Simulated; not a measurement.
# Hg2La2Cs2Se6, r2SCAN: a self-consistent calculation at fixed positions

Program: an electronic-structure code (development build), plane waves with its own PAW datasets. The cell is a slab in vacuum. It was generated, and needn't be a real material.

## Input

Lengths are in Å, energies in eV and positions fractional. Keys for the starting density, mixing and convergence are left out.

```yaml
crystal:
  lattice:
    - [8.181985, 0.0, 0.0]
    - [0.348357, -11.367268, 0.0]
    - [0.0, 0.0, 12.840304]
  atoms:
    - { symbol: Hg, position: [0.179159, 0.243721, 0.200085] }
    - { symbol: Hg, position: [0.99453, 0.752381, 0.237074] }
    - { symbol: La, position: [0.00825, 0.001208, 0.048948] }
    - { symbol: La, position: [0.035205, 0.498871, 0.051439] }
    - { symbol: Cs, position: [0.64055, 0.256619, 0.295262] }
    - { symbol: Cs, position: [0.534772, 0.751263, 0.134055] }
    - { symbol: Se, position: [0.329169, 0.05812, 0.174964] }
    - { symbol: Se, position: [0.858965, 0.552513, 0.255525] }
    - { symbol: Se, position: [0.844777, 0.944422, 0.259761] }
    - { symbol: Se, position: [0.342556, 0.441074, 0.172415] }
    - { symbol: Se, position: [0.907307, 0.248113, 0.0717] }
    - { symbol: Se, position: [0.138962, 0.752742, 0.035988] }
kpoints:
  mp_grid: { grid: [3, 2, 1], shift: [0.0, 0.5, 0.0] }
magnetization:
  spin_polarized: false
scf:
  occupations: { method: fermi_dirac }
  lower_state_search: "off"
hamiltonian:
  pseudopotentials: { kind: paw }
  xc: r2scan
basis:
  ecutwfc: 500
```

## Result

- Free energy: -84437.5520 eV per cell, -7036.4627 eV per atom (its zero depends on the PAW datasets)
- Energy extrapolated to zero smearing: -84437.5518 eV per cell
- Valence electrons: 176
- k-points at the start of the run: 3
- Spin: not polarised

Electrons near each atom are the smooth valence density's integral over a sphere (radii in Å: Hg 1.40, La 1.40, Cs 1.40, Se 1.40). The spheres may overlap, only waves up to 11 Å⁻¹ are summed, and the values aren't ionic charges.

| Atom | Electrons |
|---|---|
| Hg 1 | 18.61 |
| Hg 2 | 18.60 |
| La 3 | 8.09 |
| La 4 | 8.09 |
| Cs 5 | 6.67 |
| Cs 6 | 6.68 |
| Se 7 | 15.02 |
| Se 8 | 14.96 |
| Se 9 | 14.99 |
| Se 10 | 14.95 |
| Se 11 | 15.05 |
| Se 12 | 15.04 |

Long-wave Fourier components of the smooth valence density, as its integral over the cell times exp(-iG·r), in electrons:

| h k l | d, Å | Re | Im |
|---|---|---|---|
| 0 0 1 | 12.840 | 72.4 | -128 |
| 0 1 0 | 11.367 | 1.14 | -0.91 |
| 0 1 1 | 8.511 | -3.36 | -2.61 |
| 0 1 -1 | 8.511 | 3.85 | -1.15 |
| 1 0 0 | 8.178 | 57.6 | -16.4 |
| 1 0 1 | 6.898 | 21.9 | -57.7 |
| 1 0 -1 | 6.898 | 36.1 | 8.70 |
| 1 1 0 | 6.737 | -9.34 | 16.9 |
| 1 -1 0 | 6.544 | 11.6 | -15.8 |
| 0 0 2 | 6.420 | -48.9 | -65.9 |
| 1 1 1 | 5.966 | 24.6 | 15.9 |
| 1 1 -1 | 5.966 | -8.30 | -26.5 |
| 1 -1 1 | 5.831 | -23.2 | -15.7 |
| 1 -1 -1 | 5.831 | 10.7 | 28.4 |

This state isn't known to be the ground state.
